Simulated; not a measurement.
# NGeC2H5, a composed functional: a self-consistent calculation at fixed positions

Program: an electronic-structure code (development build), plane waves with its own PAW datasets. The system is an isolated atom, molecule or cluster in a periodic box.

## Input

Lengths are in Å, energies in eV and positions fractional. Keys for the starting density, mixing and convergence are left out.

```yaml
crystal:
  lattice:
    - [13.052585, 0.0, 0.0]
    - [0.0, 14.79695, 0.0]
    - [0.0, 0.0, 12.023399]
  atoms:
    - { symbol: "N", position: [0.444411141, 0.667264475, 0.553298717] }
    - { symbol: Ge, position: [0.492407875, 0.565158547, 0.508073633] }
    - { symbol: C, position: [0.54516052, 0.467266711, 0.44957998] }
    - { symbol: C, position: [0.480913667, 0.381983532, 0.448236275] }
    - { symbol: H, position: [0.37720275, 0.662431205, 0.590509225] }
    - { symbol: H, position: [0.62279725, 0.468977291, 0.419392128] }
    - { symbol: H, position: [0.413142535, 0.397724065, 0.409490775] }
    - { symbol: H, position: [0.462700751, 0.368363342, 0.532549699] }
    - { symbol: H, position: [0.519076268, 0.332735525, 0.416474341] }
kpoints:
  mp_grid: { grid: [1, 1, 1], shift: [0.0, 0.0, 0.0] }
magnetization:
  spin_polarized: false
scf:
  occupations: { method: fixed }
  lower_state_search: "off"
hamiltonian:
  pseudopotentials: { kind: paw }
  xc:
    exchange: { pbe: { weight: 1.0, kappa: 1.001, mu: 0.2679 } }
    correlation: { pbe: { weight: 1.0, beta: 0.0613 } }
basis:
  ecutwfc: 420
```

## Result

- Free energy: -5294.7705 eV per cell, -588.3078 eV per atom (its zero depends on the PAW datasets)
- Valence electrons: 32
- k-points at the start of the run: 1
- Spin: not polarised

Electrons near each atom are the smooth valence density's integral over a sphere (radii in Å: N 1.02, Ge 1.40, C 1.06, H 0.66). The spheres may overlap, only waves up to 11 Å⁻¹ are summed, and the values aren't ionic charges.

| Atom | Electrons |
|---|---|
| N 1 | 5.07 |
| Ge 2 | 13.65 |
| C 3 | 4.34 |
| C 4 | 4.88 |
| H 5 | 1.00 |
| H 6 | 0.87 |
| H 7 | 0.97 |
| H 8 | 0.93 |
| H 9 | 1.06 |

Long-wave Fourier components of the smooth valence density, as its integral over the cell times exp(-iG·r), in electrons:

| h k l | d, Å | Re | Im |
|---|---|---|---|
| 0 1 0 | 14.797 | -25.1 | 4.88 |
| 1 0 0 | 13.053 | -30.0 | -2.30 |
| 0 0 1 | 12.023 | -29.8 | -0.90 |
| 1 1 0 | 9.789 | 25.6 | -3.70 |
| 1 -1 0 | 9.789 | 21.6 | 5.35 |
| 0 1 1 | 9.331 | 19.6 | -3.41 |
| 0 1 -1 | 9.331 | 27.2 | -6.15 |
| 1 0 1 | 8.843 | 29.2 | 2.95 |
| 1 0 -1 | 8.843 | 26.8 | 1.27 |
| 1 1 1 | 7.591 | -21.2 | 3.23 |
| 1 1 -1 | 7.591 | -26.6 | 4.11 |
| 1 -1 1 | 7.591 | -24.6 | -7.23 |
| 1 -1 -1 | 7.591 | -16.1 | -3.23 |
| 0 2 0 | 7.399 | 10.1 | -6.15 |

This state isn't known to be the ground state.
